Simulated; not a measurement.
# O8KRu4, a composed functional: a self-consistent calculation at fixed positions

Program: an electronic-structure code (development build), plane waves with its own PAW datasets. The cell is a slab in vacuum. It was generated, and needn't be a real material.

## Input

Lengths are in Å, energies in eV and positions fractional. Keys for the starting density, mixing and convergence are left out.

```yaml
crystal:
  lattice:
    - [3.050421, 0.0, 0.0]
    - [0.001937, 9.641969, 0.0]
    - [0.0, 0.0, 13.498176]
  atoms:
    - { symbol: O, position: [0.005689, 0.512891, 0.100865] }
    - { symbol: O, position: [0.522886, 0.308455, 0.030389] }
    - { symbol: O, position: [0.53787, 0.924412, 0.218956] }
    - { symbol: O, position: [0.964057, 0.134613, 0.313045] }
    - { symbol: K, position: [0.999173, 0.484528, 0.347336] }
    - { symbol: Ru, position: [0.058989, 0.330836, 0.084074] }
    - { symbol: Ru, position: [0.956348, 0.814053, 0.23487] }
    - { symbol: Ru, position: [0.521552, 0.137499, 0.218817] }
    - { symbol: Ru, position: [0.548151, 0.654437, 0.093527] }
    - { symbol: O, position: [0.004086, 0.137133, 0.119904] }
    - { symbol: O, position: [0.006577, 0.787828, 0.092483] }
    - { symbol: O, position: [0.486717, 0.339565, 0.205294] }
    - { symbol: O, position: [0.513428, 0.652696, 0.235273] }
kpoints:
  mp_grid: { grid: [6, 2, 1], shift: [0.5, 0.0, 0.0] }
magnetization:
  spin_polarized: false
scf:
  occupations: { method: fermi_dirac }
  lower_state_search: "off"
hamiltonian:
  pseudopotentials: { kind: paw }
  xc: { exchange: { b88: 0.68, slater: 0.32 }, correlation: lyp }
basis:
  ecutwfc: 420
```

## Result

- Free energy: -29341.3787 eV per cell, -2257.0291 eV per atom (its zero depends on the PAW datasets)
- Energy extrapolated to zero smearing: -29341.1682 eV per cell
- Valence electrons: 121
- k-points at the start of the run: 6
- Spin: not polarised

Electrons near each atom are the smooth valence density's integral over a sphere (radii in Å: O 0.95, K 1.40, Ru 1.40). The spheres may overlap, only waves up to 11 Å⁻¹ are summed, and the values aren't ionic charges.

| Atom | Electrons |
|---|---|
| O 1 | 5.82 |
| O 2 | 6.07 |
| O 3 | 5.88 |
| O 4 | 5.60 |
| K 5 | 7.84 |
| Ru 6 | 17.19 |
| Ru 7 | 16.06 |
| Ru 8 | 15.77 |
| Ru 9 | 15.69 |
| O 10 | 5.72 |
| O 11 | 5.70 |
| O 12 | 5.65 |
| O 13 | 5.68 |

Long-wave Fourier components of the smooth valence density, as its integral over the cell times exp(-iG·r), in electrons:

| h k l | d, Å | Re | Im |
|---|---|---|---|
| 0 0 1 | 13.498 | 46.9 | -89.0 |
| 0 1 0 | 9.642 | -8.28 | -4.76 |
| 0 1 1 | 7.846 | -10.5 | -5.65 |
| 0 1 -1 | 7.846 | -10.7 | -1.36 |
| 0 0 2 | 6.749 | -27.5 | -46.8 |
| 0 1 2 | 5.529 | -20.0 | -0.82 |
| 0 1 -2 | 5.529 | -21.5 | -12.4 |
| 0 2 0 | 4.821 | -21.3 | -4.63 |
| 0 2 1 | 4.540 | -24.6 | 15.2 |
| 0 2 -1 | 4.540 | -11.8 | -11.3 |
| 0 0 3 | 4.499 | -11.2 | -6.09 |
| 0 1 3 | 4.077 | -14.6 | 21.1 |
| 0 1 -3 | 4.077 | -3.18 | -32.5 |
| 0 2 2 | 3.923 | -0.57 | 25.0 |

This state isn't known to be the ground state.
